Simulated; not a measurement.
# BrBi2C4Yb, PBE: a self-consistent calculation at fixed positions

Program: an electronic-structure code (development build), plane waves with its own PAW datasets. The cell is a known structure type with other elements put in, then strained and with its atoms displaced. It was generated, and needn't be a real material.

## Input

Lengths are in Å, energies in eV and positions fractional. Keys for the starting density, mixing and convergence are left out.

```yaml
crystal:
  lattice:
    - [3.697488, -0.007206, -0.01659]
    - [-0.007206, 3.674956, 0.02821]
    - [-0.039352, 0.066918, 8.806546]
  atoms:
    - { symbol: Br, position: [0.993384, 0.999599, 0.501796] }
    - { symbol: Bi, position: [0.491785, 0.505423, 0.729877] }
    - { symbol: Bi, position: [0.510403, 0.507037, 0.264553] }
    - { symbol: C, position: [0.483959, 0.001586, 0.847005] }
    - { symbol: C, position: [0.998065, 0.513208, 0.846287] }
    - { symbol: C, position: [0.493903, 0.998893, 0.145732] }
    - { symbol: C, position: [0.004415, 0.4932, 0.149335] }
    - { symbol: Yb, position: [0.002054, 0.006975, 0.991334] }
kpoints:
  mp_grid: { grid: [5, 5, 2], shift: [0.0, 0.5, 0.5] }
magnetization:
  spin_polarized: false
scf:
  occupations: { method: fermi_dirac }
  lower_state_search: "off"
hamiltonian:
  pseudopotentials: { kind: paw }
  xc: pbe
basis:
  ecutwfc: 420
```

## Result

- Free energy: -42359.3811 eV per cell, -5294.9226 eV per atom (its zero depends on the PAW datasets)
- Energy extrapolated to zero smearing: -42359.2927 eV per cell
- Valence electrons: 77
- k-points at the start of the run: 25
- Spin: not polarised

Electrons near each atom are the smooth valence density's integral over a sphere (radii in Å: Br 1.40, Bi 1.40, C 1.06, Yb 1.40). The spheres may overlap, only waves up to 11 Å⁻¹ are summed, and the values aren't ionic charges.

| Atom | Electrons |
|---|---|
| Br 1 | 6.12 |
| Bi 2 | 13.33 |
| Bi 3 | 13.33 |
| C 4 | 3.85 |
| C 5 | 3.84 |
| C 6 | 3.80 |
| C 7 | 3.79 |
| Yb 8 | 22.81 |

Long-wave Fourier components of the smooth valence density, as its integral over the cell times exp(-iG·r), in electrons:

| h k l | d, Å | Re | Im |
|---|---|---|---|
| 0 0 1 | 8.806 | 22.2 | 1.42 |
| 0 0 2 | 4.403 | -0.58 | 1.18 |
| 1 0 0 | 3.697 | 3.36 | -0.39 |
| 0 1 0 | 3.675 | 3.33 | 0.05 |
| 1 0 -1 | 3.420 | 14.9 | -1.63 |
| 0 1 1 | 3.410 | 16.0 | 0.27 |
| 1 0 1 | 3.398 | 17.1 | 0.40 |
| 0 1 -1 | 3.373 | 16.1 | -1.86 |
| 0 0 3 | 2.935 | 9.43 | 2.52 |
| 1 0 -2 | 2.844 | 32.8 | -2.30 |
| 0 1 2 | 2.842 | 32.8 | 0.87 |
| 1 0 2 | 2.819 | 32.3 | 2.10 |
| 0 1 -2 | 2.800 | 32.5 | -3.39 |
| 1 -1 0 | 2.611 | 22.3 | 0.63 |

This state isn't known to be the ground state.
